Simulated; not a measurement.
# Y2S3, r2SCAN: a self-consistent calculation at fixed positions

Program: an electronic-structure code (development build), plane waves with its own PAW datasets. The system is an isolated atom, molecule or cluster in a periodic box.

## Input

Lengths are in Å, energies in eV and positions fractional. Keys for the starting density, mixing and convergence are left out.

```yaml
crystal:
  lattice:
    - [10.91669, 0.0, 0.0]
    - [0.0, 12.098642, 0.0]
    - [0.0, 0.0, 11.03923]
  atoms:
    - { symbol: "Y", position: [0.426544608, 0.487970405, 0.391974594] }
    - { symbol: S, position: [0.433213498, 0.691742711, 0.337840108] }
    - { symbol: S, position: [0.342473665, 0.503073977, 0.599626332] }
    - { symbol: S, position: [0.658367627, 0.478779948, 0.464066046] }
    - { symbol: "Y", position: [0.341632373, 0.308257289, 0.662159892] }
kpoints:
  mp_grid: { grid: [1, 1, 1], shift: [0.0, 0.0, 0.0] }
magnetization:
  spin_polarized: false
scf:
  occupations: { method: gaussian, width: 0.0358 }
  lower_state_search: "off"
hamiltonian:
  pseudopotentials: { kind: paw }
  xc: r2scan
basis:
  ecutwfc: 500
```

## Result

- Free energy: -10435.2141 eV per cell, -2087.0428 eV per atom (its zero depends on the PAW datasets)
- Energy extrapolated to zero smearing: -10435.2139 eV per cell
- Valence electrons: 40
- k-points at the start of the run: 1
- Spin: not polarised

Electrons near each atom are the smooth valence density's integral over a sphere (radii in Å: Y 1.40, S 1.32). The spheres may overlap, only waves up to 11 Å⁻¹ are summed, and the values aren't ionic charges.

| Atom | Electrons |
|---|---|
| Y 1 | 8.94 |
| S 2 | 5.09 |
| S 3 | 5.37 |
| S 4 | 5.03 |
| Y 5 | 8.76 |

Long-wave Fourier components of the smooth valence density, as its integral over the cell times exp(-iG·r), in electrons:

| h k l | d, Å | Re | Im |
|---|---|---|---|
| 0 1 0 | 12.099 | -27.7 | -4.82 |
| 0 0 1 | 11.039 | -26.7 | -0.85 |
| 1 0 0 | 10.917 | -26.0 | -14.7 |
| 0 1 1 | 8.155 | 31.3 | 5.55 |
| 0 1 -1 | 8.155 | 9.07 | 0.56 |
| 1 1 0 | 8.105 | 13.6 | 8.47 |
| 1 -1 0 | 8.105 | 22.6 | 6.94 |
| 1 0 1 | 7.762 | 23.1 | 11.8 |
| 1 0 -1 | 7.762 | 11.4 | 3.43 |
| 1 1 1 | 6.533 | -21.0 | -16.2 |
| 1 1 -1 | 6.533 | -1.02 | 6.23 |
| 1 -1 1 | 6.533 | -10.9 | 0.30 |
| 1 -1 -1 | 6.533 | -19.4 | -6.93 |
| 0 2 0 | 6.049 | 8.49 | 4.75 |

This state isn't known to be the ground state.
